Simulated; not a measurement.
# Pd2O4H2, r2SCAN +U with spin-orbit coupling: a self-consistent calculation at fixed positions

Program: an electronic-structure code (development build), plane waves with its own PAW datasets. The cell is a known structure type with other elements put in, then strained and with its atoms displaced. It was generated, and needn't be a real material.

## Input

Lengths are in Å, energies in eV and positions fractional. Keys for the starting density, mixing and convergence are left out.

```yaml
crystal:
  lattice:
    - [4.949125, -0.029757, 0.019188]
    - [-0.02629, 4.440887, 0.001082]
    - [0.011671, 0.000745, 3.027025]
  atoms:
    - { symbol: Pd, position: [0.99414, 0.258032, 0.959321], spin: 1, spin_axis: [-0.7486, 0.56201, 0.35176] }
    - { symbol: Pd, position: [0.49798, 0.743038, 0.52212], spin: 1, spin_axis: [-0.7486, 0.56201, 0.35176] }
    - { symbol: O, position: [0.347893, 0.506447, 0.039485] }
    - { symbol: O, position: [0.82693, 0.476665, 0.467239] }
    - { symbol: O, position: [0.643761, 0.029469, 0.997847] }
    - { symbol: O, position: [0.13227, 0.981481, 0.545265] }
    - { symbol: H, position: [0.468794, 0.194516, 0.012483] }
    - { symbol: H, position: [0.990593, 0.79245, 0.468087] }
kpoints:
  mp_grid: { grid: [4, 4, 6], shift: [0.0, 0.5, 0.0] }
magnetization:
  noncollinear: true
  spin_orbit: true
scf:
  occupations: { method: fermi_dirac, width: 0.0226 }
hamiltonian:
  pseudopotentials: { kind: paw_fr }
  xc: r2scan
  hubbard:
    projectors: all-electron-ortho-atomic
    sites: [{ species: Pd, l: d, u_eff: 3.96 }]
basis:
  ecutwfc: 500
```

## Result

- Free energy: -16252.7964 eV per cell, -2031.5996 eV per atom (its zero depends on the PAW datasets)
- Energy extrapolated to zero smearing: -16252.7953 eV per cell
- Valence electrons: 62
- k-points at the start of the run: 96
- Spin: spinor wavefunctions
- Total spin moment of the cell: about (-1.5, 1.1, 0.7) μB

Electrons near each atom are the smooth valence density's integral over a sphere (radii in Å: Pd 1.40, O 0.95, H 0.66). The spheres may overlap, only waves up to 11 Å⁻¹ are summed, and the values aren't ionic charges. The spin moments are the program's own, under a smooth weight round each atom that overlaps its neighbours', so an atom can show some of a neighbour's spin and they needn't add up to the total.

| Atom | Electrons | Spin moment (x, y, z), μB |
|---|---|---|
| Pd 1 | 17.91 | -0.53, 0.41, 0.26 |
| Pd 2 | 17.72 | -0.63, 0.47, 0.29 |
| O 3 | 5.73 | -0.12, 0.09, 0.06 |
| O 4 | 5.73 | -0.12, 0.09, 0.06 |
| O 5 | 5.80 | -0.13, 0.10, 0.06 |
| O 6 | 5.84 | -0.14, 0.10, 0.07 |
| H 7 | 0.75 | -0.05, 0.04, 0.02 |
| H 8 | 0.77 | -0.05, 0.04, 0.02 |

Eigenvalues of the Hubbard occupation matrices (spin and orbital together):

- Pd 1 4d: 0.41 0.43 0.67 0.90 0.98 0.98 0.99 0.99 0.99 0.99
- Pd 2 4d: 0.38 0.41 0.75 0.90 0.98 0.98 0.99 0.99 0.99 0.99

Long-wave Fourier components of the smooth valence density, as its integral over the cell times exp(-iG·r), in electrons:

| h k l | d, Å | Re | Im |
|---|---|---|---|
| 1 0 0 | 4.949 | -0.33 | 0.89 |
| 0 1 0 | 4.441 | -1.04 | -0.88 |
| 1 -1 0 | 3.325 | -1.66 | 23.0 |
| 1 1 0 | 3.286 | 3.05 | -23.0 |
| 0 0 1 | 3.027 | -0.15 | 3.68 |
| 1 0 1 | 2.591 | 10.5 | 1.70 |
| 1 0 -1 | 2.573 | 9.19 | -2.31 |
| 0 1 1 | 2.502 | 1.01 | -17.8 |
| 0 1 -1 | 2.501 | -0.86 | -23.0 |
| 2 0 0 | 2.474 | 15.4 | 0.30 |
| 1 -1 1 | 2.244 | -4.46 | 10.6 |
| 1 -1 -1 | 2.233 | 0.69 | 9.97 |
| 1 1 1 | 2.232 | 2.28 | 11.7 |
| 0 2 0 | 2.220 | -4.37 | 0.34 |

This state isn't known to be the ground state.
